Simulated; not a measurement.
# Na2As4In2K4, PBE: a self-consistent calculation at fixed positions

Program: an electronic-structure code (development build), plane waves with its own PAW datasets. The cell is strained, with displaced atoms. It was generated, and needn't be a real material.

## Input

Lengths are in Å, energies in eV and positions fractional. Keys for the starting density, mixing and convergence are left out.

```yaml
crystal:
  lattice:
    - [0.027459, 0.030762, 6.751487]
    - [6.715556, 0.021844, 0.027411]
    - [3.368709, 7.588169, -3.327371]
  atoms:
    - { symbol: Na, position: [0.241993, 0.002471, 0.003558] }
    - { symbol: Na, position: [0.758619, 0.962009, 0.048813] }
    - { symbol: As, position: [0.587556, 0.64587, 0.223051] }
    - { symbol: As, position: [0.397531, 0.473111, 0.779739] }
    - { symbol: As, position: [0.965374, 0.769933, 0.81454] }
    - { symbol: As, position: [0.090919, 0.161084, 0.212099] }
    - { symbol: In, position: [0.781403, 0.482814, 0.034673] }
    - { symbol: In, position: [0.255978, 0.434823, 0.971565] }
    - { symbol: K, position: [0.845765, 0.431526, 0.643605] }
    - { symbol: K, position: [0.134689, 0.616356, 0.306869] }
    - { symbol: K, position: [0.697828, 0.025709, 0.362693] }
    - { symbol: K, position: [0.329293, 0.928736, 0.669427] }
kpoints:
  mp_grid: { grid: [3, 3, 3], shift: [0.5, 0.0, 0.0] }
magnetization:
  spin_polarized: false
scf:
  occupations: { method: fermi_dirac }
  lower_state_search: "off"
hamiltonian:
  pseudopotentials: { kind: paw }
  xc: pbe
basis:
  ecutwfc: 420
```

## Result

- Free energy: -39746.5473 eV per cell, -3312.2123 eV per atom (its zero depends on the PAW datasets)
- Energy extrapolated to zero smearing: -39746.5460 eV per cell
- Valence electrons: 140
- k-points at the start of the run: 14
- Spin: not polarised

Electrons near each atom are the smooth valence density's integral over a sphere (radii in Å: Na 1.40, As 1.40, In 1.40, K 1.40). The spheres may overlap, only waves up to 11 Å⁻¹ are summed, and the values aren't ionic charges.

| Atom | Electrons |
|---|---|
| Na 1 | 8.40 |
| Na 2 | 8.39 |
| As 3 | 13.99 |
| As 4 | 14.34 |
| As 5 | 14.09 |
| As 6 | 14.08 |
| In 7 | 11.48 |
| In 8 | 11.79 |
| K 9 | 7.87 |
| K 10 | 7.87 |
| K 11 | 7.85 |
| K 12 | 7.89 |

Long-wave Fourier components of the smooth valence density, as the integral over the cell of the density times exp(-iG·r), in electrons:

| h k l | d, Å | Re | Im |
|---|---|---|---|
| 0 0 1 | 7.592 | 36.6 | -4.31 |
| 1 0 0 | 6.190 | 8.09 | -4.54 |
| 0 1 1 | 6.156 | -14.8 | -12.6 |
| 1 0 -1 | 6.148 | -7.42 | -3.43 |
| 0 1 0 | 6.127 | -16.3 | 10.7 |
| 1 1 0 | 4.780 | 0.40 | -4.25 |
| 1 -1 -1 | 4.742 | -1.80 | 5.04 |
| 1 0 1 | 4.067 | 16.0 | -5.35 |
| 1 1 1 | 4.066 | -26.0 | 6.77 |
| 0 1 2 | 4.054 | -0.38 | -16.7 |
| 1 0 -2 | 4.032 | -6.92 | 4.88 |
| 0 1 -1 | 4.029 | -0.41 | 10.8 |
| 1 1 -1 | 4.025 | 21.1 | -4.47 |
| 1 -1 0 | 4.025 | 21.0 | 2.02 |

This state isn't known to be the ground state.
